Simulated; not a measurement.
# AlO3CdTbHg, a composed functional +U: a self-consistent calculation at fixed positions

Program: an electronic-structure code (development build), plane waves with its own PAW datasets. The cell is a stack of two films. It was generated, and needn't be a real material.

## Input

Lengths are in Å, energies in eV and positions fractional. Keys for the starting density, mixing and convergence are left out.

```yaml
crystal:
  lattice:
    - [3.734637, 0.115759, 0.105533]
    - [0.115759, 3.707498, 0.027845]
    - [0.227966, 0.060149, 8.359364]
  atoms:
    - { symbol: Al, position: [0.633036, 0.18241, 0.360893] }
    - { symbol: O, position: [0.019981, 0.166888, 0.105069] }
    - { symbol: O, position: [0.020004, 0.653722, 0.364584] }
    - { symbol: O, position: [0.589225, 0.609526, 0.094493] }
    - { symbol: Cd, position: [0.130209, 0.630886, 0.119311] }
    - { symbol: Tb, position: [0.858246, 0.936277, 0.638096] }
    - { symbol: Hg, position: [0.308028, 0.48167, 0.857255] }
kpoints:
  mp_grid: { grid: [5, 5, 2], shift: [0.5, 0.0, 0.0] }
magnetization:
  spin_polarized: false
scf:
  occupations: { method: fermi_dirac }
hamiltonian:
  pseudopotentials: { kind: paw }
  xc:
    exchange: { pbe: { weight: 1.0, kappa: 0.977, mu: 0.2531 } }
    correlation: { pbe: { weight: 1.0, beta: 0.0869 } }
  hubbard:
    projectors: all-electron-ortho-atomic
    sites: [{ species: Tb, l: f, u_eff: 5.1 }]
basis:
  ecutwfc: 420
```

## Result

- Free energy: -34354.1033 eV per cell, -4907.7290 eV per atom (its zero depends on the PAW datasets)
- Energy extrapolated to zero smearing: -34354.0178 eV per cell
- Valence electrons: 80
- k-points at the start of the run: 26
- Spin: not polarised

Electrons near each atom are the smooth valence density's integral over a sphere (radii in Å: Al 1.40, O 0.95, Cd 1.40, Tb 1.40, Hg 1.40). The spheres may overlap, only waves up to 11 Å⁻¹ are summed, and the values aren't ionic charges.

| Atom | Electrons |
|---|---|
| Al 1 | 1.74 |
| O 2 | 5.75 |
| O 3 | 5.58 |
| O 4 | 5.83 |
| Cd 5 | 20.61 |
| Tb 6 | 16.81 |
| Hg 7 | 18.79 |

Eigenvalues of the Hubbard occupation matrices (for one spin):

- Tb 6 4f: 0.00 0.01 0.25 1.00 1.00 1.00 1.00

Long-wave Fourier components of the smooth valence density, as its integral over the cell times exp(-iG·r), in electrons:

| h k l | d, Å | Re | Im |
|---|---|---|---|
| 0 0 1 | 8.349 | 18.1 | 2.06 |
| 0 0 2 | 4.175 | -2.05 | -18.4 |
| 1 0 0 | 3.725 | 18.6 | -12.2 |
| 0 1 0 | 3.702 | -16.2 | 16.7 |
| 1 0 1 | 3.473 | -6.95 | -29.1 |
| 0 1 1 | 3.400 | -16.4 | 7.95 |
| 0 1 -1 | 3.369 | -29.0 | -6.58 |
| 1 0 -1 | 3.334 | 0.29 | -11.7 |
| 1 0 2 | 2.858 | 11.4 | -15.2 |
| 0 1 2 | 2.787 | 10.5 | -14.2 |
| 0 0 3 | 2.783 | -8.05 | -10.2 |
| 0 1 -2 | 2.753 | -10.2 | 13.7 |
| 1 1 0 | 2.711 | 7.73 | 30.0 |
| 1 0 -2 | 2.707 | -12.0 | 17.0 |

This state isn't known to be the ground state.
